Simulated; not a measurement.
# Ru2TbSi2, r2SCAN: a self-consistent calculation at fixed positions

Program: an electronic-structure code (development build), plane waves with its own PAW datasets. The cell is a slab in vacuum. It was generated, and needn't be a real material.

## Input

Lengths are in Å, energies in eV and positions fractional. Keys for the starting density, mixing and convergence are left out.

```yaml
crystal:
  lattice:
    - [5.569636, 0.0, 0.0]
    - [1.50066, 3.742066, 0.0]
    - [0.0, 0.0, 19.92231521]
  atoms:
    - { symbol: Ru, position: [0.731012, 0.660603, 0.55522085] }
    - { symbol: Ru, position: [0.570084, 0.208888, 0.45330865] }
    - { symbol: Tb, position: [0.156998, 0.914328, 0.49878315] }
    - { symbol: Si, position: [0.535247, 0.254379, 0.57334276] }
    - { symbol: Si, position: [0.767854, 0.626284, 0.42665724] }
kpoints:
  mp_grid: { grid: [4, 5, 1], shift: [0.0, 0.0, 0.0] }
magnetization:
  spin_polarized: false
scf:
  occupations: { method: fermi_dirac, width: 0.048 }
hamiltonian:
  pseudopotentials: { kind: paw }
  xc: r2scan
efield:
  axis: 3
  dipole_correction: true
basis:
  ecutwfc: 500
```

## Result

- Free energy: -23009.1912 eV per cell, -4601.8382 eV per atom (its zero depends on the PAW datasets)
- Energy extrapolated to zero smearing: -23009.1685 eV per cell
- Valence electrons: 59
- k-points at the start of the run: 11
- Spin: not polarised

Electrons near each atom are the smooth valence density's integral over a sphere (radii in Å: Ru 1.40, Tb 1.40, Si 1.40). The spheres may overlap, only waves up to 11 Å⁻¹ are summed, and the values aren't ionic charges.

| Atom | Electrons |
|---|---|
| Ru 1 | 15.28 |
| Ru 2 | 15.33 |
| Tb 3 | 16.72 |
| Si 4 | 3.68 |
| Si 5 | 3.50 |

Long-wave Fourier components of the smooth valence density, as its integral over the cell times exp(-iG·r), in electrons:

| h k l | d, Å | Re | Im |
|---|---|---|---|
| 0 0 1 | 19.922 | -55.6 | 0.66 |
| 0 0 2 | 9.961 | 46.6 | -1.03 |
| 0 0 3 | 6.641 | -34.3 | 0.93 |
| 1 0 0 | 5.169 | -7.48 | 9.29 |
| 1 0 1 | 5.004 | 4.48 | -6.20 |
| 1 0 -1 | 5.004 | 8.56 | -9.38 |
| 0 0 4 | 4.981 | 21.6 | -0.35 |
| 1 0 2 | 4.588 | -0.10 | 0.53 |
| 1 0 -2 | 4.588 | -7.74 | 6.95 |
| 1 0 3 | 4.079 | -4.72 | 6.53 |
| 1 0 -3 | 4.079 | 5.43 | -2.98 |
| 0 0 5 | 3.985 | -10.9 | -0.60 |
| 1 1 0 | 3.770 | 4.29 | -1.11 |
| 0 1 0 | 3.742 | 7.12 | 4.99 |

This state isn't known to be the ground state.
